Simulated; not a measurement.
# GeBaGaH, PBE: a self-consistent calculation at fixed positions

Program: an electronic-structure code (development build), plane waves with its own PAW datasets. The cell is strained, with displaced atoms. It was generated, and needn't be a real material.

## Input

Lengths are in Å, energies in eV and positions fractional. Keys for the starting density, mixing and convergence are left out.

```yaml
crystal:
  lattice:
    - [2.166979, 3.736083, 0.006169]
    - [-2.164921, 3.734895, -0.0102]
    - [0.019598, -0.002786, 5.164379]
  atoms:
    - { symbol: Ge, position: [0.318337, 0.33751, 0.439385] }
    - { symbol: Ba, position: [0.992685, 0.012331, 0.992738] }
    - { symbol: Ga, position: [0.662581, 0.685324, 0.569389] }
    - { symbol: H, position: [0.672458, 0.684234, 0.90274] }
kpoints:
  mp_grid: { grid: [5, 5, 4], shift: [0.0, 0.0, 0.0] }
magnetization:
  spin_polarized: false
scf:
  occupations: { method: fermi_dirac, width: 0.0818 }
  lower_state_search: "off"
hamiltonian:
  pseudopotentials: { kind: paw }
  xc: pbe
basis:
  ecutwfc: 420
```

## Result

- Free energy: -14045.3384 eV per cell, -3511.3346 eV per atom (its zero depends on the PAW datasets)
- Energy extrapolated to zero smearing: -14045.3370 eV per cell
- Valence electrons: 38
- k-points at the start of the run: 51
- Spin: not polarised

Electrons near each atom are the smooth valence density's integral over a sphere (radii in Å: Ge 1.40, Ba 1.40, Ga 1.40, H 0.66). The spheres may overlap, only waves up to 11 Å⁻¹ are summed, and the values aren't ionic charges.

| Atom | Electrons |
|---|---|
| Ge 1 | 12.97 |
| Ba 2 | 7.41 |
| Ga 3 | 12.17 |
| H 4 | 0.69 |

Long-wave Fourier components of the smooth valence density, as its integral over the cell times exp(-iG·r), in electrons:

| h k l | d, Å | Re | Im |
|---|---|---|---|
| 0 0 1 | 5.164 | -14.1 | 1.05 |
| 1 0 0 | 3.748 | -5.43 | -0.37 |
| 0 1 0 | 3.747 | -5.26 | 0.35 |
| 1 1 0 | 3.736 | -7.64 | 0.01 |
| 0 1 -1 | 3.043 | 18.3 | 0.01 |
| 1 0 1 | 3.042 | 4.31 | 1.34 |
| 1 1 -1 | 3.028 | 6.38 | -1.04 |
| 1 1 1 | 3.025 | 19.4 | -1.61 |
| 1 0 -1 | 3.025 | 18.2 | 2.38 |
| 0 1 1 | 3.022 | 4.17 | 0.77 |
| 0 0 2 | 2.582 | 14.3 | 0.51 |
| 1 -1 0 | 2.166 | 16.8 | 2.18 |
| 2 1 0 | 2.159 | 16.8 | 0.69 |
| 1 2 0 | 2.159 | 16.7 | -1.48 |

This state isn't known to be the ground state.
